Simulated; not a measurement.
# YSb, PBE with spin-orbit coupling: a self-consistent calculation at fixed positions

Program: an electronic-structure code (development build), plane waves with its own PAW datasets. The cell is a known structure type with other elements put in, at an estimated volume. It was generated, and needn't be a real material.

## Input

Lengths are in Å, energies in eV and positions fractional. Keys for the starting density, mixing and convergence are left out.

```yaml
crystal:
  lattice:
    - [0.0, 3.059273, 3.059273]
    - [3.059273, 0.0, 3.059273]
    - [3.059273, 3.059273, 0.0]
  atoms:
    - { symbol: "Y", position: [0.0, 0.0, 0.0] }
    - { symbol: Sb, position: [0.5, 0.5, 0.5] }
kpoints:
  mp_grid: { grid: [5, 5, 5], shift: [0.0, 0.0, 0.0] }
magnetization:
  noncollinear: true
  spin_orbit: true
scf:
  occupations: { method: cold, width: 0.0245 }
hamiltonian:
  pseudopotentials: { kind: paw_fr }
  xc: pbe
basis:
  ecutwfc: 420
```

## Result

- Free energy: -10338.6298 eV per cell, -5169.3149 eV per atom (its zero depends on the PAW datasets)
- Energy extrapolated to zero smearing: -10338.6297 eV per cell
- Valence electrons: 26
- k-points at the start of the run: 10
- Spin: spinor wavefunctions, with every site's spin moment under 0.01 μB

Electrons near each atom are the smooth valence density's integral over a sphere (radii in Å: Y 1.40, Sb 1.40). The spheres may overlap, only waves up to 11 Å⁻¹ are summed, and the values aren't ionic charges.

| Atom | Electrons |
|---|---|
| Y 1 | 8.86 |
| Sb 2 | 13.34 |

Long-wave Fourier components of the smooth valence density, as its integral over the cell times exp(-iG·r), in electrons:

| h k l | d, Å | Re | Im |
|---|---|---|---|
| 0 0 1 | 3.533 | -3.96 | 0.00 |
| 0 1 0 | 3.533 | -3.96 | 0.00 |
| 1 0 0 | 3.533 | -3.96 | 0.00 |
| 1 1 1 | 3.533 | -3.96 | 0.00 |
| 0 1 1 | 3.059 | 14.4 | 0.00 |
| 1 0 1 | 3.059 | 14.4 | 0.00 |
| 1 1 0 | 3.059 | 14.4 | 0.00 |
| 0 1 -1 | 2.163 | 9.68 | 0.00 |
| 1 0 -1 | 2.163 | 9.68 | 0.00 |
| 1 -1 0 | 2.163 | 9.68 | 0.00 |
| 1 2 1 | 2.163 | 9.68 | 0.00 |
| 2 1 1 | 2.163 | 9.68 | 0.00 |
| 1 1 2 | 2.163 | 9.68 | 0.00 |
| 0 2 1 | 1.845 | -2.81 | 0.00 |

This state isn't known to be the ground state.
